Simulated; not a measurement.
# LaCu2, a composed functional: a self-consistent calculation at fixed positions

Program: an electronic-structure code (development build), plane waves with its own PAW datasets. The cell matches entry 1524225 of the Crystallography Open Database, at 0.985 times its volume per atom.

## Input

Lengths are in Å, energies in eV and positions fractional. Keys for the starting density, mixing and convergence are left out.

```yaml
crystal:
  lattice:
    - [2.161558, 3.743928, 0.0]
    - [-2.161558, 3.743928, 0.0]
    - [0.0, 0.0, 3.799766]
  atoms:
    - { symbol: La, position: [0.0, 0.0, 0.0] }
    - { symbol: Cu, position: [0.3333, 0.3334, 0.5] }
    - { symbol: Cu, position: [0.6666, 0.6667, 0.5] }
kpoints:
  mp_grid: { grid: [5, 5, 5], shift: [0.0, 0.0, 0.5] }
magnetization:
  spin_polarized: false
scf:
  occupations: { method: fermi_dirac }
  lower_state_search: "off"
hamiltonian:
  pseudopotentials: { kind: paw }
  xc: { exchange: r2scan, correlation: pbe }
basis:
  ecutwfc: 500
```

## Result

- Free energy: -19525.6735 eV per cell, -6508.5578 eV per atom (its zero depends on the PAW datasets)
- Energy extrapolated to zero smearing: -19525.6466 eV per cell
- Valence electrons: 49
- k-points at the start of the run: 27
- Spin: not polarised

Electrons near each atom are the smooth valence density's integral over a sphere (radii in Å: La 1.40, Cu 1.40). The spheres may overlap, only waves up to 11 Å⁻¹ are summed, and the values aren't ionic charges.

| Atom | Electrons |
|---|---|
| La 1 | 8.27 |
| Cu 2 | 18.62 |
| Cu 3 | 18.62 |

Long-wave Fourier components of the smooth valence density, as its integral over the cell times exp(-iG·r), in electrons:

| h k l | d, Å | Re | Im |
|---|---|---|---|
| 0 0 1 | 3.800 | -26.4 | 0.00 |
| 0 1 0 | 3.744 | -10.4 | 0.01 |
| 1 0 0 | 3.744 | -10.4 | -0.01 |
| 1 1 0 | 3.744 | -10.4 | 0.00 |
| 0 1 1 | 2.667 | 16.9 | 0.00 |
| 0 1 -1 | 2.667 | 16.9 | 0.00 |
| 1 0 1 | 2.667 | 16.9 | 0.00 |
| 1 0 -1 | 2.667 | 16.9 | 0.00 |
| 1 1 1 | 2.667 | 16.9 | 0.00 |
| 1 1 -1 | 2.667 | 16.9 | 0.00 |
| 1 -1 0 | 2.162 | 25.9 | 0.02 |
| 1 2 0 | 2.162 | 25.9 | -0.01 |
| 2 1 0 | 2.162 | 25.9 | 0.01 |
| 0 0 2 | 1.900 | 22.9 | 0.00 |

This state isn't known to be the ground state.
